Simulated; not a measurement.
# Li2Mn2O8, a composed functional: a self-consistent calculation at fixed positions

Program: an electronic-structure code (development build), plane waves with its own PAW datasets. The cell is strained, with displaced atoms. It was generated, and needn't be a real material.

## Input

Lengths are in Å, energies in eV and positions fractional. Keys for the starting density, mixing and convergence are left out.

```yaml
crystal:
  lattice:
    - [2.798205, 4.250848, 0.010569]
    - [2.829463, -4.271373, -0.029308]
    - [0.021612, -0.030197, -6.454123]
  atoms:
    - { symbol: Li, position: [0.994417, 0.998654, 0.004911] }
    - { symbol: Li, position: [0.985669, 0.985929, 0.513146] }
    - { symbol: Mn, position: [0.368466, 0.627334, 0.749239] }
    - { symbol: Mn, position: [0.638876, 0.349546, 0.223664] }
    - { symbol: O, position: [0.264329, 0.75527, 0.955654] }
    - { symbol: O, position: [0.768722, 0.2486, 0.462154] }
    - { symbol: O, position: [0.737408, 0.25107, 0.023244] }
    - { symbol: O, position: [0.224534, 0.743661, 0.541455] }
    - { symbol: O, position: [0.231753, 0.289787, 0.757643] }
    - { symbol: O, position: [0.764164, 0.736907, 0.257073] }
    - { symbol: O, position: [0.285869, 0.210822, 0.244394] }
    - { symbol: O, position: [0.71861, 0.752411, 0.743716] }
kpoints:
  mp_grid: { grid: [4, 4, 3], shift: [0.5, 0.5, 0.5] }
magnetization:
  spin_polarized: false
scf:
  occupations: { method: gaussian, width: 0.0578 }
  lower_state_search: "off"
hamiltonian:
  pseudopotentials: { kind: paw }
  xc: { exchange: pbe, correlation: lyp }
basis:
  ecutwfc: 420
```

## Result

- Free energy: -12751.3831 eV per cell, -1062.6153 eV per atom (its zero depends on the PAW datasets)
- Energy extrapolated to zero smearing: -12751.3831 eV per cell
- Valence electrons: 84
- k-points at the start of the run: 24
- Spin: not polarised

Electrons near each atom are the smooth valence density's integral over a sphere (radii in Å: Li 1.40, Mn 1.40, O 0.95). The spheres may overlap, only waves up to 11 Å⁻¹ are summed, and the values aren't ionic charges.

| Atom | Electrons |
|---|---|
| Li 1 | 2.91 |
| Li 2 | 3.10 |
| Mn 3 | 17.66 |
| Mn 4 | 17.04 |
| O 5 | 5.55 |
| O 6 | 5.42 |
| O 7 | 5.70 |
| O 8 | 5.49 |
| O 9 | 5.68 |
| O 10 | 5.47 |
| O 11 | 5.59 |
| O 12 | 5.64 |

Long-wave Fourier components of the smooth valence density, as its integral over the cell times exp(-iG·r), in electrons:

| h k l | d, Å | Re | Im |
|---|---|---|---|
| 0 0 1 | 6.454 | 2.12 | 1.13 |
| 0 1 0 | 4.712 | -11.8 | -0.51 |
| 1 0 0 | 4.680 | -12.4 | 0.75 |
| 1 -1 0 | 4.261 | -0.26 | -0.02 |
| 0 1 1 | 3.825 | -22.6 | -5.86 |
| 1 0 1 | 3.790 | 18.3 | 0.45 |
| 1 0 -1 | 3.788 | -24.9 | 0.71 |
| 0 1 -1 | 3.786 | 21.0 | 0.60 |
| 1 -1 -1 | 3.571 | 26.7 | -3.52 |
| 1 -1 1 | 3.541 | -27.7 | -0.38 |
| 0 0 2 | 3.227 | -18.8 | -2.87 |
| 1 1 0 | 2.814 | 22.7 | 1.30 |
| 0 1 2 | 2.676 | 13.8 | 1.27 |
| 1 0 2 | 2.657 | 18.6 | 2.43 |

This state isn't known to be the ground state.
